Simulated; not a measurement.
# Ni4N2, B3LYP5: a self-consistent calculation at fixed positions

Program: an electronic-structure code (development build), plane waves with its own PAW datasets. The cell is a known structure type with other elements put in, then strained and with its atoms displaced. It was generated, and needn't be a real material.

## Input

Lengths are in Å, energies in eV and positions fractional. Keys for the starting density, mixing and convergence are left out.

```yaml
crystal:
  lattice:
    - [2.833642, -0.001601, 0.001299]
    - [-0.002584, 4.563208, -0.000223]
    - [0.001978, -0.00021, 4.308661]
  atoms:
    - { symbol: Ni, position: [0.971414, 0.329596, 0.276456], spin: 2.0 }
    - { symbol: Ni, position: [0.500274, 0.191916, 0.751052], spin: -2.0 }
    - { symbol: Ni, position: [0.008137, 0.679617, 0.744807], spin: 2.0 }
    - { symbol: Ni, position: [0.518844, 0.822704, 0.244963], spin: -2.0 }
    - { symbol: "N", position: [0.983789, 0.006563, 0.010314] }
    - { symbol: "N", position: [0.498165, 0.506252, 0.511517] }
kpoints:
  mp_grid: { grid: [6, 4, 4], shift: [0, 0, 0] }
magnetization:
  spin_polarized: true
scf:
  occupations: { method: fermi_dirac }
hamiltonian:
  pseudopotentials: { kind: paw }
  xc: b3lyp5
basis:
  ecutwfc: 420
```

## Result

- Free energy: -24137.5335 eV per cell, -4022.9222 eV per atom (its zero depends on the PAW datasets)
- Energy extrapolated to zero smearing: -24137.5300 eV per cell
- Valence electrons: 82
- k-points at the start of the run: 52
- Spin: collinear
- Total spin moment of the cell: about 1.9 μB

Electrons near each atom are the smooth valence density's integral over a sphere (radii in Å: Ni 1.38, N 1.02). The spheres may overlap, only waves up to 11 Å⁻¹ are summed, and the values aren't ionic charges. The spin moments are the program's own, from other spheres that don't overlap.

| Atom | Electrons | Spin moment, μB |
|---|---|---|
| Ni 1 | 18.42 | 1.10 |
| Ni 2 | 18.40 | 1.08 |
| Ni 3 | 18.44 | -0.40 |
| Ni 4 | 18.44 | -0.43 |
| N 5 | 5.14 | 0.27 |
| N 6 | 5.30 | 0.27 |

Long-wave Fourier components of the smooth valence density, as its integral over the cell times exp(-iG·r), in electrons:

| h k l | d, Å | Re | Im |
|---|---|---|---|
| 0 1 0 | 4.563 | -1.71 | -0.16 |
| 0 0 1 | 4.309 | -2.47 | 0.24 |
| 0 1 -1 | 3.133 | 7.50 | 2.70 |
| 0 1 1 | 3.133 | 9.22 | 0.59 |
| 1 0 0 | 2.834 | -0.13 | 3.60 |
| 1 -1 0 | 2.409 | -16.1 | -0.58 |
| 1 1 0 | 2.406 | -13.7 | 0.94 |
| 1 0 1 | 2.369 | 6.71 | -0.03 |
| 1 0 -1 | 2.366 | -1.56 | 0.07 |
| 0 2 0 | 2.282 | -24.3 | 1.82 |
| 0 0 2 | 2.154 | -39.3 | 1.69 |
| 1 -1 1 | 2.103 | 39.8 | 0.72 |
| 1 -1 -1 | 2.102 | -37.5 | -1.96 |
| 1 1 1 | 2.101 | -39.3 | 2.67 |

This state isn't known to be the ground state.
